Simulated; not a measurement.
# ScO2Co, r2SCAN: a self-consistent calculation at fixed positions

Program: an electronic-structure code (development build), plane waves with its own PAW datasets. The cell is a known structure type with other elements put in, at an estimated volume. It was generated, and needn't be a real material.

## Input

Lengths are in Å, energies in eV and positions fractional. Keys for the starting density, mixing and convergence are left out.

```yaml
crystal:
  lattice:
    - [1.56974486, 2.71887374, 0.0]
    - [-1.56974486, 2.71887374, 0.0]
    - [-1.56974486, 0.90628794, 5.56167741]
  atoms:
    - { symbol: Sc, position: [0.5, 0.0, 0.5] }
    - { symbol: O, position: [0.1052, 0.7896, 0.3156] }
    - { symbol: O, position: [0.8948, 0.2104, 0.6844] }
    - { symbol: Co, position: [0.0, 0.0, 0.0] }
kpoints:
  mp_grid: { grid: [7, 7, 3], shift: [0.0, 0.0, 0.0] }
magnetization:
  spin_polarized: false
scf:
  occupations: { method: fermi_dirac, width: 0.1041 }
  lower_state_search: "off"
hamiltonian:
  pseudopotentials: { kind: paw }
  xc: r2scan
basis:
  ecutwfc: 500
```

## Result

- Free energy: -8412.7685 eV per cell, -2103.1921 eV per atom (its zero depends on the PAW datasets)
- Energy extrapolated to zero smearing: -8412.6746 eV per cell
- Valence electrons: 40
- k-points at the start of the run: 44
- Spin: not polarised

Electrons near each atom are the smooth valence density's integral over a sphere (radii in Å: Sc 1.40, O 0.95, Co 1.39). The spheres may overlap, only waves up to 11 Å⁻¹ are summed, and the values aren't ionic charges.

| Atom | Electrons |
|---|---|
| Sc 1 | 10.20 |
| O 2 | 5.88 |
| O 3 | 5.88 |
| Co 4 | 17.31 |

Long-wave Fourier components of the smooth valence density, as its integral over the cell times exp(-iG·r), in electrons:

| h k l | d, Å | Re | Im |
|---|---|---|---|
| 0 0 1 | 5.562 | 1.93 | 0.00 |
| 0 0 2 | 2.781 | 12.2 | 0.00 |
| 1 1 0 | 2.683 | 12.7 | 0.00 |
| 1 0 0 | 2.683 | 12.7 | 0.00 |
| 0 1 1 | 2.683 | 12.7 | 0.00 |
| 1 1 1 | 2.585 | 19.0 | 0.00 |
| 1 0 -1 | 2.585 | 19.0 | 0.00 |
| 0 1 0 | 2.585 | 19.0 | 0.00 |
| 1 0 1 | 2.278 | 9.09 | 0.00 |
| 1 1 -1 | 2.278 | 9.09 | 0.00 |
| 0 1 2 | 2.278 | 9.09 | 0.00 |
| 0 1 -1 | 2.108 | -0.88 | 0.00 |
| 1 0 -2 | 2.108 | -0.88 | 0.00 |
| 1 1 2 | 2.108 | -0.88 | 0.00 |

This state isn't known to be the ground state.
